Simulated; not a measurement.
# Tm2SO2, PBE: a self-consistent calculation at fixed positions

Program: an electronic-structure code (development build), plane waves with its own PAW datasets. The cell is strained, with displaced atoms. It was generated, and needn't be a real material.

## Input

Lengths are in Å, energies in eV and positions fractional. Keys for the starting density, mixing and convergence are left out.

```yaml
crystal:
  lattice:
    - [1.879706, 3.102279, -0.06923]
    - [-1.760494, 3.033452, 0.007548]
    - [-0.133802, -0.062061, 6.53622]
  atoms:
    - { symbol: Tm, position: [0.319977, 0.356036, 0.277042] }
    - { symbol: Tm, position: [0.657536, 0.657211, 0.725471] }
    - { symbol: S, position: [0.015196, 0.00626, 0.00113] }
    - { symbol: O, position: [0.32589, 0.346964, 0.62963] }
    - { symbol: O, position: [0.690561, 0.652713, 0.372417] }
kpoints:
  mp_grid: { grid: [6, 6, 3], shift: [0.5, 0.0, 0.5] }
magnetization:
  spin_polarized: false
scf:
  occupations: { method: fermi_dirac }
  lower_state_search: "off"
hamiltonian:
  pseudopotentials: { kind: paw }
  xc: pbe
basis:
  ecutwfc: 420
```

## Result

- Free energy: -27867.5644 eV per cell, -5573.5129 eV per atom (its zero depends on the PAW datasets)
- Energy extrapolated to zero smearing: -27867.2010 eV per cell
- Valence electrons: 64
- k-points at the start of the run: 54
- Spin: not polarised

Electrons near each atom are the smooth valence density's integral over a sphere (radii in Å: Tm 1.40, S 1.32, O 0.95). The spheres may overlap, only waves up to 11 Å⁻¹ are summed, and the values aren't ionic charges.

| Atom | Electrons |
|---|---|
| Tm 1 | 21.16 |
| Tm 2 | 21.17 |
| S 3 | 5.48 |
| O 4 | 5.77 |
| O 5 | 5.76 |

Long-wave Fourier components of the smooth valence density, as the integral over the cell of the density times exp(-iG·r), in electrons:

| h k l | d, Å | Re | Im |
|---|---|---|---|
| 0 0 1 | 6.531 | -9.46 | 0.07 |
| 0 0 2 | 3.265 | -28.6 | 0.46 |
| 1 0 0 | 3.180 | -16.8 | -1.20 |
| 0 1 0 | 3.077 | -21.2 | 0.66 |
| 1 1 0 | 3.066 | -15.4 | -0.53 |
| 1 0 -1 | 2.912 | 28.2 | 2.20 |
| 0 1 1 | 2.811 | -10.3 | 0.90 |
| 1 0 1 | 2.810 | -13.0 | -2.22 |
| 1 1 -1 | 2.795 | -14.1 | -1.60 |
| 0 1 -1 | 2.756 | 27.3 | -0.99 |
| 1 1 1 | 2.756 | 28.7 | 0.41 |
| 1 0 -2 | 2.332 | 13.2 | 0.03 |
| 0 1 2 | 2.268 | 16.7 | -1.22 |
| 1 1 -2 | 2.256 | 13.1 | 0.85 |

This state isn't known to be the ground state. Spin polarisation was switched off, and a magnetic state may lie much lower.
